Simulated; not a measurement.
# YbB2Ru2Rh, PBE +U: a self-consistent calculation at fixed positions

Program: an electronic-structure code (development build), plane waves with its own PAW datasets. The cell is a crystal's, with a point defect. It was generated, and needn't be a real material.

## Input

Lengths are in Å, energies in eV and positions fractional. Keys for the starting density, mixing and convergence are left out.

```yaml
crystal:
  lattice:
    - [2.661268, 4.705134, -0.043314]
    - [-2.693439, 4.723708, -0.059637]
    - [0.008988, -0.032727, 3.000146]
  atoms:
    - { symbol: Yb, position: [0.971368, 0.015815, 0.082187] }
    - { symbol: B, position: [0.408325, 0.323112, 0.904614] }
    - { symbol: B, position: [0.636596, 0.727541, 0.046903] }
    - { symbol: Ru, position: [0.586247, 0.449255, 0.486604] }
    - { symbol: Ru, position: [0.493916, 0.012845, 0.497279] }
    - { symbol: Rh, position: [0.995466, 0.513765, 0.456572] }
kpoints:
  mp_grid: { grid: [4, 4, 6], shift: [0.5, 0.0, 0.5] }
magnetization:
  spin_polarized: true
scf:
  occupations: { method: fermi_dirac }
hamiltonian:
  pseudopotentials: { kind: paw }
  xc: pbe
  hubbard:
    projectors: all-electron-ortho-atomic
    sites:
      - { species: Ru, l: d, u_eff: 3.15 }
      - { species: Yb, l: f, u_eff: 5.71 }
basis:
  ecutwfc: 420
```

## Result

- Free energy: -32260.5087 eV per cell, -5376.7514 eV per atom (its zero depends on the PAW datasets)
- Energy extrapolated to zero smearing: -32260.4575 eV per cell
- Valence electrons: 79
- k-points at the start of the run: 48
- Spin: collinear, with every site's spin moment under 0.01 μB

Electrons near each atom are the smooth valence density's integral over a sphere (radii in Å: Yb 1.40, B 1.15, Ru 1.40, Rh 1.40). The spheres may overlap, only waves up to 11 Å⁻¹ are summed, and the values aren't ionic charges.

| Atom | Electrons |
|---|---|
| Yb 1 | 22.45 |
| B 2 | 3.37 |
| B 3 | 3.42 |
| Ru 4 | 15.91 |
| Ru 5 | 16.00 |
| Rh 6 | 16.60 |

Long-wave Fourier components of the smooth valence density, as its integral over the cell times exp(-iG·r), in electrons:

| h k l | d, Å | Re | Im |
|---|---|---|---|
| 1 1 0 | 4.713 | 4.22 | 0.66 |
| 0 1 0 | 4.670 | 5.56 | -5.68 |
| 1 0 0 | 4.642 | 6.54 | 10.6 |
| 0 0 1 | 3.000 | -12.9 | -11.7 |
| 1 2 0 | 2.718 | 9.55 | -2.50 |
| 2 1 0 | 2.702 | 9.31 | 9.37 |
| 1 -1 0 | 2.677 | 4.00 | -4.39 |
| 1 1 -1 | 2.556 | 21.5 | 7.30 |
| 0 1 -1 | 2.542 | 20.6 | 5.95 |
| 1 0 -1 | 2.526 | 15.3 | 7.64 |
| 1 0 1 | 2.513 | 19.8 | -10.7 |
| 1 1 1 | 2.506 | 20.6 | -3.14 |
| 0 1 1 | 2.506 | 20.5 | -3.14 |
| 2 2 0 | 2.357 | 35.2 | -1.89 |

This state isn't known to be the ground state.
